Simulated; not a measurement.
# Se6Hf2Nd2, r2SCAN: a self-consistent calculation at fixed positions

Program: an electronic-structure code (development build), plane waves with its own PAW datasets. The cell is a known structure type with other elements put in, at an estimated volume. It was generated, and needn't be a real material.

## Input

Lengths are in Å, energies in eV and positions fractional. Keys for the starting density, mixing and convergence are left out.

```yaml
crystal:
  lattice:
    - [3.930657, 0.0, 0.0]
    - [1.965329, -6.408008, 0.0]
    - [0.0, 0.0, -9.684456]
  atoms:
    - { symbol: Se, position: [0.088, 0.824, 0.75] }
    - { symbol: Se, position: [0.912, 0.176, 0.25] }
    - { symbol: Hf, position: [0.0, 0.0, 0.0] }
    - { symbol: Hf, position: [0.0, 0.0, 0.5] }
    - { symbol: Se, position: [0.35551, 0.28898, 0.9366] }
    - { symbol: Se, position: [0.64449, 0.71102, 0.4366] }
    - { symbol: Se, position: [0.64449, 0.71102, 0.0634] }
    - { symbol: Se, position: [0.35551, 0.28898, 0.5634] }
    - { symbol: Nd, position: [0.74853, 0.50294, 0.75] }
    - { symbol: Nd, position: [0.25147, 0.49706, 0.25] }
kpoints:
  mp_grid: { grid: [5, 3, 2], shift: [0.0, 0.5, 0.5] }
magnetization:
  spin_polarized: false
scf:
  occupations: { method: fermi_dirac }
  lower_state_search: standard
hamiltonian:
  pseudopotentials: { kind: paw }
  xc: r2scan
basis:
  ecutwfc: 500
```

## Result

- Free energy: -79037.8030 eV per cell, -7903.7803 eV per atom (its zero depends on the PAW datasets)
- Energy extrapolated to zero smearing: -79037.4227 eV per cell
- Valence electrons: 176
- k-points at the start of the run: 15 (the crystal's symmetry wasn't imposed)
- Spin: not polarised

Electrons near each atom are the smooth valence density's integral over a sphere (radii in Å: Se 1.40, Hf 1.40, Nd 1.40). The spheres may overlap, only waves up to 11 Å⁻¹ are summed, and the values aren't ionic charges.

| Atom | Electrons |
|---|---|
| Se 1 | 15.30 |
| Se 2 | 15.30 |
| Hf 3 | 23.77 |
| Hf 4 | 23.77 |
| Se 5 | 15.18 |
| Se 6 | 15.18 |
| Se 7 | 15.18 |
| Se 8 | 15.18 |
| Nd 9 | 11.53 |
| Nd 10 | 11.53 |

Long-wave Fourier components of the smooth valence density, as its integral over the cell times exp(-iG·r), in electrons:

| h k l | d, Å | Re | Im |
|---|---|---|---|
| 0 1 0 | 6.408 | 22.7 | 0.00 |
| 0 1 1 | 5.344 | -4.35 | 0.00 |
| 0 1 -1 | 5.344 | 4.35 | 0.00 |
| 0 0 2 | 4.842 | 34.1 | 0.00 |
| 0 1 2 | 3.863 | 36.9 | 0.00 |
| 0 1 -2 | 3.863 | 36.9 | 0.00 |
| 1 1 0 | 3.758 | 29.5 | 0.00 |
| 1 0 0 | 3.758 | 29.5 | 0.00 |
| 1 1 1 | 3.503 | -11.7 | 0.00 |
| 1 1 -1 | 3.503 | 11.7 | 0.00 |
| 1 0 1 | 3.503 | 11.7 | 0.00 |
| 1 0 -1 | 3.503 | -11.7 | 0.00 |
| 0 2 0 | 3.204 | -3.71 | 0.00 |
| 0 2 1 | 3.042 | -25.2 | 0.00 |

This state isn't known to be the ground state.
